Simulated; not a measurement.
# As8Sc8, a composed functional: a self-consistent calculation at fixed positions

Program: an electronic-structure code (development build), plane waves with its own PAW datasets. The cell is a known structure type with other elements put in, at an estimated volume, with no exact symmetry. It was generated, and needn't be a real material.

## Input

Lengths are in Å, energies in eV and positions fractional. Keys for the starting density, mixing and convergence are left out.

```yaml
crystal:
  lattice:
    - [5.75178981, -0.09688698, 0.04594151]
    - [-0.08967255, 5.18411746, -0.01766882]
    - [0.07978224, -0.03315207, 9.90855272]
  atoms:
    - { symbol: As, position: [0.334255, 0.122921, 0.27942] }
    - { symbol: As, position: [0.154047, 0.812592, 0.785594] }
    - { symbol: As, position: [0.856271, 0.374593, 0.718645] }
    - { symbol: As, position: [0.651886, 0.666559, 0.209312] }
    - { symbol: Sc, position: [0.426272, 0.934148, 0.043902] }
    - { symbol: Sc, position: [0.10714, 0.111712, 0.534656] }
    - { symbol: Sc, position: [0.913592, 0.563526, 0.974068] }
    - { symbol: Sc, position: [0.59182, 0.444889, 0.453336] }
    - { symbol: As, position: [0.387303, 0.404828, 0.157537] }
    - { symbol: As, position: [0.086823, 0.572971, 0.645814] }
    - { symbol: As, position: [0.928724, 0.090229, 0.826528] }
    - { symbol: As, position: [0.564719, 0.92672, 0.356178] }
    - { symbol: Sc, position: [0.145589, 0.681428, 0.32718] }
    - { symbol: Sc, position: [0.36677, 0.346499, 0.845489] }
    - { symbol: Sc, position: [0.632344, 0.834872, 0.67594] }
    - { symbol: Sc, position: [0.860861, 0.160061, 0.160365] }
kpoints:
  mp_grid: { grid: [3, 4, 2], shift: [0.0, 0.0, 0.5] }
magnetization:
  spin_polarized: false
scf:
  occupations: { method: gaussian, width: 0.1093 }
  lower_state_search: "off"
hamiltonian:
  pseudopotentials: { kind: paw }
  xc: { exchange: { pbe: 0.78, slater: 0.22 }, correlation: lda }
basis:
  ecutwfc: 420
```

## Result

- Free energy: -56052.5910 eV per cell, -3503.2869 eV per atom (its zero depends on the PAW datasets)
- Energy extrapolated to zero smearing: -56052.5329 eV per cell
- Valence electrons: 208
- k-points at the start of the run: 12
- Spin: not polarised

Electrons near each atom are the smooth valence density's integral over a sphere (radii in Å: As 1.40, Sc 1.40). The spheres may overlap, only waves up to 11 Å⁻¹ are summed, and the values aren't ionic charges.

| Atom | Electrons |
|---|---|
| As 1 | 15.99 |
| As 2 | 15.62 |
| As 3 | 16.32 |
| As 4 | 15.20 |
| Sc 5 | 9.85 |
| Sc 6 | 9.71 |
| Sc 7 | 9.75 |
| Sc 8 | 9.72 |
| As 9 | 15.37 |
| As 10 | 16.25 |
| As 11 | 15.58 |
| As 12 | 15.57 |
| Sc 13 | 9.79 |
| Sc 14 | 9.64 |
| Sc 15 | 9.66 |
| Sc 16 | 9.67 |

Long-wave Fourier components of the smooth valence density, as its integral over the cell times exp(-iG·r), in electrons:

| h k l | d, Å | Re | Im |
|---|---|---|---|
| 0 0 1 | 9.907 | 0.33 | -1.11 |
| 1 0 0 | 5.749 | 0.66 | -6.00 |
| 0 1 0 | 5.182 | -2.29 | 1.40 |
| 1 0 1 | 5.007 | -3.08 | 52.7 |
| 0 0 2 | 4.954 | -50.9 | -2.32 |
| 1 0 -1 | 4.938 | 3.13 | -50.5 |
| 0 1 -1 | 4.604 | -0.94 | 2.04 |
| 0 1 1 | 4.580 | -0.68 | -11.9 |
| 1 -1 0 | 3.916 | -4.83 | -0.85 |
| 1 1 0 | 3.785 | -8.15 | -8.34 |
| 1 0 2 | 3.783 | 4.07 | -2.08 |
| 1 0 -2 | 3.724 | -10.3 | 4.95 |
| 1 -1 1 | 3.661 | 3.17 | -20.3 |
| 1 -1 -1 | 3.622 | 8.57 | 19.5 |

This state isn't known to be the ground state.
